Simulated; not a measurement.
# Nb2Ru2, a composed functional: a self-consistent calculation at fixed positions

Program: an electronic-structure code (development build), plane waves with its own PAW datasets. The cell is strained, with displaced atoms. It was generated, and needn't be a real material.

## Input

Lengths are in Å, energies in eV and positions fractional. Keys for the starting density, mixing and convergence are left out.

```yaml
crystal:
  lattice:
    - [6.019923, 0.021055, -0.048609]
    - [0.010527, 3.046357, 0.005287]
    - [-0.027383, 0.005957, 3.2121]
  atoms:
    - { symbol: Nb, position: [0.011691, 0.968067, 0.997476] }
    - { symbol: Nb, position: [0.505403, 0.017668, 0.005357] }
    - { symbol: Ru, position: [0.239195, 0.484202, 0.522458] }
    - { symbol: Ru, position: [0.749949, 0.522818, 0.509146] }
kpoints:
  mp_grid: { grid: [3, 6, 6], shift: [0.5, 0.5, 0.5] }
magnetization:
  spin_polarized: false
scf:
  occupations: { method: fermi_dirac, width: 0.0491 }
  lower_state_search: "off"
hamiltonian:
  pseudopotentials: { kind: paw }
  xc: { exchange: r2scan, correlation: pbe }
basis:
  ecutwfc: 500
```

## Result

- Free energy: -20906.7282 eV per cell, -5226.6820 eV per atom (its zero depends on the PAW datasets)
- Energy extrapolated to zero smearing: -20906.7074 eV per cell
- Valence electrons: 58
- k-points at the start of the run: 54
- Spin: not polarised

Electrons near each atom are the smooth valence density's integral over a sphere (radii in Å: Nb 1.40, Ru 1.40). The spheres may overlap, only waves up to 11 Å⁻¹ are summed, and the values aren't ionic charges.

| Atom | Electrons |
|---|---|
| Nb 1 | 11.72 |
| Nb 2 | 11.63 |
| Ru 3 | 15.60 |
| Ru 4 | 15.53 |

Long-wave Fourier components of the smooth valence density, as its integral over the cell times exp(-iG·r), in electrons:

| h k l | d, Å | Re | Im |
|---|---|---|---|
| 1 0 0 | 6.019 | 0.92 | -0.40 |
| 0 0 1 | 3.212 | -5.87 | 1.94 |
| 0 1 0 | 3.046 | -5.88 | 1.06 |
| 2 0 0 | 3.010 | -5.83 | -2.82 |
| 1 0 -1 | 2.853 | -1.42 | -0.76 |
| 1 0 1 | 2.814 | 0.16 | 0.05 |
| 1 1 0 | 2.726 | -2.72 | 1.61 |
| 1 -1 0 | 2.710 | 1.33 | -1.99 |
| 2 0 -1 | 2.215 | 22.0 | 1.37 |
| 0 1 1 | 2.214 | 22.0 | -1.32 |
| 0 1 -1 | 2.206 | 21.9 | 1.50 |
| 2 0 1 | 2.178 | 21.7 | -1.41 |
| 2 1 0 | 2.148 | 20.9 | 0.07 |
| 2 -1 0 | 2.134 | 20.7 | -0.08 |

This state isn't known to be the ground state.
